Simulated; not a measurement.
# Pt2H, r2SCAN: a self-consistent calculation at fixed positions

Program: an electronic-structure code (development build), plane waves with its own PAW datasets. The cell is a known structure type with other elements put in, at an estimated volume. It was generated, and needn't be a real material.

## Input

Lengths are in Å, energies in eV and positions fractional. Keys for the starting density, mixing and convergence are left out.

```yaml
crystal:
  lattice:
    - [0.0, 0.0, 3.717011]
    - [2.609836, 0.0, 0.0]
    - [1.304918, 3.915226, -1.858505]
  atoms:
    - { symbol: Pt, position: [0.353, 0.647, 0.706] }
    - { symbol: Pt, position: [0.647, 0.353, 0.294] }
    - { symbol: H, position: [0.0, 0.0, 0.0] }
kpoints:
  mp_grid: { grid: [5, 7, 5], shift: [0.0, 0.5, 0.0] }
magnetization:
  spin_polarized: false
scf:
  occupations: { method: fermi_dirac }
  lower_state_search: "off"
hamiltonian:
  pseudopotentials: { kind: paw }
  xc: r2scan
basis:
  ecutwfc: 500
```

## Result

- Free energy: -25086.7410 eV per cell, -8362.2470 eV per atom (its zero depends on the PAW datasets)
- Energy extrapolated to zero smearing: -25086.6936 eV per cell
- Valence electrons: 37
- k-points at the start of the run: 54
- Spin: not polarised

Electrons near each atom are the smooth valence density's integral over a sphere (radii in Å: Pt 1.40, H 0.66). The spheres may overlap, only waves up to 11 Å⁻¹ are summed, and the values aren't ionic charges.

| Atom | Electrons |
|---|---|
| Pt 1 | 17.23 |
| Pt 2 | 17.23 |
| H 3 | 0.44 |

Long-wave Fourier components of the smooth valence density, as its integral over the cell times exp(-iG·r), in electrons:

| h k l | d, Å | Re | Im |
|---|---|---|---|
| 0 0 1 | 3.915 | -6.47 | 0.00 |
| 1 0 0 | 3.358 | -13.7 | 0.00 |
| 1 0 -1 | 3.358 | -13.7 | 0.00 |
| 0 1 0 | 2.476 | -10.2 | 0.00 |
| 0 1 1 | 2.476 | -10.2 | 0.00 |
| 1 0 1 | 2.136 | 13.7 | 0.00 |
| 1 0 -2 | 2.136 | 13.7 | 0.00 |
| 1 1 0 | 2.136 | 14.6 | 0.00 |
| 1 -1 -1 | 2.136 | 14.6 | 0.00 |
| 0 0 2 | 1.958 | -10.3 | 0.00 |
| 1 1 1 | 1.875 | -2.74 | 0.00 |
| 1 1 -1 | 1.875 | -2.74 | 0.00 |
| 1 -1 0 | 1.875 | -2.74 | 0.00 |
| 1 -1 -2 | 1.875 | -2.74 | 0.00 |

This state isn't known to be the ground state.
